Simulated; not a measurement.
# Nd2Se2, PBE +U: a self-consistent calculation at fixed positions

Program: an electronic-structure code (development build), plane waves with its own PAW datasets. The cell matches entry 9008691 of the Crystallography Open Database, at 0.977 times its volume per atom.

## Input

Lengths are in Å, energies in eV and positions fractional. Keys for the starting density, mixing and convergence are left out.

```yaml
crystal:
  lattice:
    - [2.87226327, 5.74452653, 2.87226327]
    - [2.87226327, 0.0, 2.87226327]
    - [-2.87226327, 0.0, 2.87226327]
  atoms:
    - { symbol: Nd, position: [0.0, 0.0, 0.0], spin: 3.0 }
    - { symbol: Nd, position: [0.5, 0.0, 0.5], spin: 3.0 }
    - { symbol: Se, position: [0.0, 0.5, 0.5], spin: 0.0 }
    - { symbol: Se, position: [0.5, 0.5, 0.0], spin: 0.0 }
kpoints:
  mp_grid: { grid: [3, 5, 5], shift: [0.5, 0.5, 0.5] }
magnetization:
  spin_polarized: true
scf:
  occupations: { method: fermi_dirac }
hamiltonian:
  pseudopotentials: { kind: paw }
  xc: pbe
  hubbard: { projectors: atomic, sites: [{ species: Nd, l: f, u_eff: 3.29 }] }
basis:
  ecutwfc: 420
```

## Result

- Free energy: -25606.1548 eV per cell, -6401.5387 eV per atom (its zero depends on the PAW datasets)
- Energy extrapolated to zero smearing: -25606.0934 eV per cell
- Valence electrons: 60
- k-points at the start of the run: 38 (the crystal's symmetry wasn't imposed)
- Spin: collinear
- Total spin moment of the cell: about 7.0 μB

Electrons near each atom are the smooth valence density's integral over a sphere (radii in Å: Nd 1.40, Se 1.40). The spheres may overlap, only waves up to 11 Å⁻¹ are summed, and the values aren't ionic charges. The spin moments are the program's own, from other spheres that don't overlap.

| Atom | Electrons | Spin moment, μB |
|---|---|---|
| Nd 1 | 11.64 | 3.30 |
| Nd 2 | 11.64 | 3.30 |
| Se 3 | 15.32 | -0.03 |
| Se 4 | 15.32 | -0.03 |

Long-wave Fourier components of the smooth valence density, as its integral over the cell times exp(-iG·r), in electrons:

| h k l | d, Å | Re | Im |
|---|---|---|---|
| 0 1 0 | 3.317 | -8.43 | 0.00 |
| 1 0 1 | 3.317 | -8.42 | 0.00 |
| 1 0 -1 | 3.317 | -8.42 | 0.00 |
| 2 1 0 | 3.317 | -8.42 | 0.00 |
| 1 1 1 | 2.872 | 33.7 | 0.00 |
| 1 1 -1 | 2.872 | 33.7 | 0.00 |
| 2 0 0 | 2.872 | 33.7 | 0.00 |
| 0 0 2 | 2.031 | 22.4 | 0.00 |
| 2 2 0 | 2.031 | 22.4 | 0.00 |
| 1 -1 1 | 2.031 | 22.4 | 0.00 |
| 1 -1 -1 | 2.031 | 22.4 | 0.00 |
| 3 1 1 | 2.031 | 22.4 | 0.00 |
| 3 1 -1 | 2.031 | 22.4 | 0.00 |
| 0 1 2 | 1.732 | -9.08 | 0.00 |

This state isn't known to be the ground state. An open f shell has many self-consistent states, and a run often ends in a higher one.
